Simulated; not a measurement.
# MnN, PBE: a self-consistent calculation at fixed positions

Program: an electronic-structure code (development build), plane waves with its own PAW datasets. The cell is a known structure type with other elements put in, at an estimated volume. It was generated, and needn't be a real material.

## Input

Lengths are in Å, energies in eV and positions fractional. Keys for the starting density, mixing and convergence are left out.

```yaml
crystal:
  lattice:
    - [0.0, 2.21130222, 2.21130222]
    - [2.21130222, 0.0, 2.21130222]
    - [2.21130222, 2.21130222, 0.0]
  atoms:
    - { symbol: Mn, position: [0.0, 0.0, 0.0], spin: 4.0 }
    - { symbol: "N", position: [0.25, 0.25, 0.25] }
kpoints:
  mp_grid: { grid: [7, 7, 7], shift: [0.0, 0.0, 0.0] }
magnetization:
  spin_polarized: true
scf:
  occupations: { method: fermi_dirac }
hamiltonian:
  pseudopotentials: { kind: paw }
  xc: pbe
basis:
  ecutwfc: 420
```

## Result

- Free energy: -4283.3274 eV per cell, -2141.6637 eV per atom (its zero depends on the PAW datasets)
- Energy extrapolated to zero smearing: -4283.2924 eV per cell
- Valence electrons: 20
- k-points at the start of the run: 20
- Spin: collinear
- Total spin moment of the cell: about 1.3 μB

Electrons near each atom are the smooth valence density's integral over a sphere (radii in Å: Mn 1.40, N 1.02). The spheres may overlap, only waves up to 11 Å⁻¹ are summed, and the values aren't ionic charges. The spin moments are the program's own, from other spheres that don't overlap.

| Atom | Electrons | Spin moment, μB |
|---|---|---|
| Mn 1 | 15.36 | 1.16 |
| N 2 | 4.99 | -0.06 |

Long-wave Fourier components of the smooth valence density, as its integral over the cell times exp(-iG·r), in electrons:

| h k l | d, Å | Re | Im |
|---|---|---|---|
| 0 0 1 | 2.553 | 9.27 | -2.92 |
| 0 1 0 | 2.553 | 9.27 | -2.92 |
| 1 0 0 | 2.553 | 9.27 | -2.92 |
| 1 1 1 | 2.553 | 9.27 | 2.92 |
| 0 1 1 | 2.211 | 5.85 | 0.00 |
| 1 0 1 | 2.211 | 5.85 | 0.00 |
| 1 1 0 | 2.211 | 5.85 | 0.00 |
| 0 1 -1 | 1.564 | 6.69 | 0.00 |
| 1 0 -1 | 1.564 | 6.69 | 0.00 |
| 1 1 2 | 1.564 | 6.69 | 0.00 |
| 1 2 1 | 1.564 | 6.69 | 0.00 |
| 1 -1 0 | 1.564 | 6.69 | 0.00 |
| 2 1 1 | 1.564 | 6.69 | 0.00 |
| 0 1 2 | 1.333 | 4.22 | 0.65 |

This state isn't known to be the ground state.
